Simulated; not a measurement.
# Te2Rb4O6, PBE: a self-consistent calculation at fixed positions

Program: an electronic-structure code (development build), plane waves with its own PAW datasets. The cell is strained, with displaced atoms. It was generated, and needn't be a real material.

## Input

Lengths are in Å, energies in eV and positions fractional. Keys for the starting density, mixing and convergence are left out.

```yaml
crystal:
  lattice:
    - [-0.022085, 6.344033, -0.076198]
    - [5.696034, -3.19117, 0.103243]
    - [-0.08682, 0.088075, -7.226513]
  atoms:
    - { symbol: Te, position: [0.358039, 0.70494, 0.678365] }
    - { symbol: Te, position: [0.659639, 0.319335, 0.34686] }
    - { symbol: Rb, position: [0.683725, 0.362805, 0.884478] }
    - { symbol: Rb, position: [0.340181, 0.686661, 0.146285] }
    - { symbol: O, position: [0.741744, 0.517181, 0.571577] }
    - { symbol: O, position: [0.166946, 0.457286, 0.453365] }
    - { symbol: Rb, position: [0.99442, 0.013073, 0.494448] }
    - { symbol: Rb, position: [0.982295, 0.966492, 0.996719] }
    - { symbol: O, position: [0.15456, 0.80556, 0.796243] }
    - { symbol: O, position: [0.380415, 0.179921, 0.210119] }
    - { symbol: O, position: [0.819886, 0.197085, 0.215242] }
    - { symbol: O, position: [0.626982, 0.807591, 0.7896] }
kpoints:
  mp_grid: { grid: [3, 3, 3], shift: [0.0, 0.0, 0.5] }
magnetization:
  spin_polarized: false
scf:
  occupations: { method: methfessel_paxton, width: 0.2527 }
  lower_state_search: "off"
hamiltonian:
  pseudopotentials: { kind: paw }
  xc: pbe
basis:
  ecutwfc: 420
```

## Result

- Free energy: -30427.9653 eV per cell, -2535.6638 eV per atom (its zero depends on the PAW datasets)
- Energy extrapolated to zero smearing: -30427.9491 eV per cell
- Valence electrons: 104
- k-points at the start of the run: 14
- Spin: not polarised

Electrons near each atom are the smooth valence density's integral over a sphere (radii in Å: Te 1.40, Rb 1.40, O 0.95). The spheres may overlap, only waves up to 11 Å⁻¹ are summed, and the values aren't ionic charges.

| Atom | Electrons |
|---|---|
| Te 1 | 14.96 |
| Te 2 | 14.91 |
| Rb 3 | 7.52 |
| Rb 4 | 7.49 |
| O 5 | 5.59 |
| O 6 | 5.49 |
| Rb 7 | 7.51 |
| Rb 8 | 7.60 |
| O 9 | 5.69 |
| O 10 | 5.70 |
| O 11 | 5.72 |
| O 12 | 5.85 |

Long-wave Fourier components of the smooth valence density, as its integral over the cell times exp(-iG·r), in electrons:

| h k l | d, Å | Re | Im |
|---|---|---|---|
| 0 0 1 | 7.223 | -9.15 | 0.72 |
| 0 1 0 | 5.684 | -5.64 | 1.98 |
| 1 -1 0 | 5.554 | -11.5 | -1.79 |
| 1 0 0 | 5.524 | -7.98 | 3.68 |
| 0 1 -1 | 4.518 | 44.0 | 4.99 |
| 1 -1 1 | 4.474 | -5.08 | 0.43 |
| 0 1 1 | 4.417 | -20.3 | 3.21 |
| 1 0 1 | 4.408 | 7.03 | -1.33 |
| 1 0 -1 | 4.368 | -6.59 | 0.00 |
| 1 -1 -1 | 4.335 | 9.63 | -3.75 |
| 0 0 2 | 3.612 | -10.8 | 1.68 |
| 1 -2 0 | 3.262 | 36.3 | 1.66 |
| 1 1 0 | 3.244 | 33.6 | -4.25 |
| 2 -1 0 | 3.171 | 27.6 | 3.52 |

This state isn't known to be the ground state.
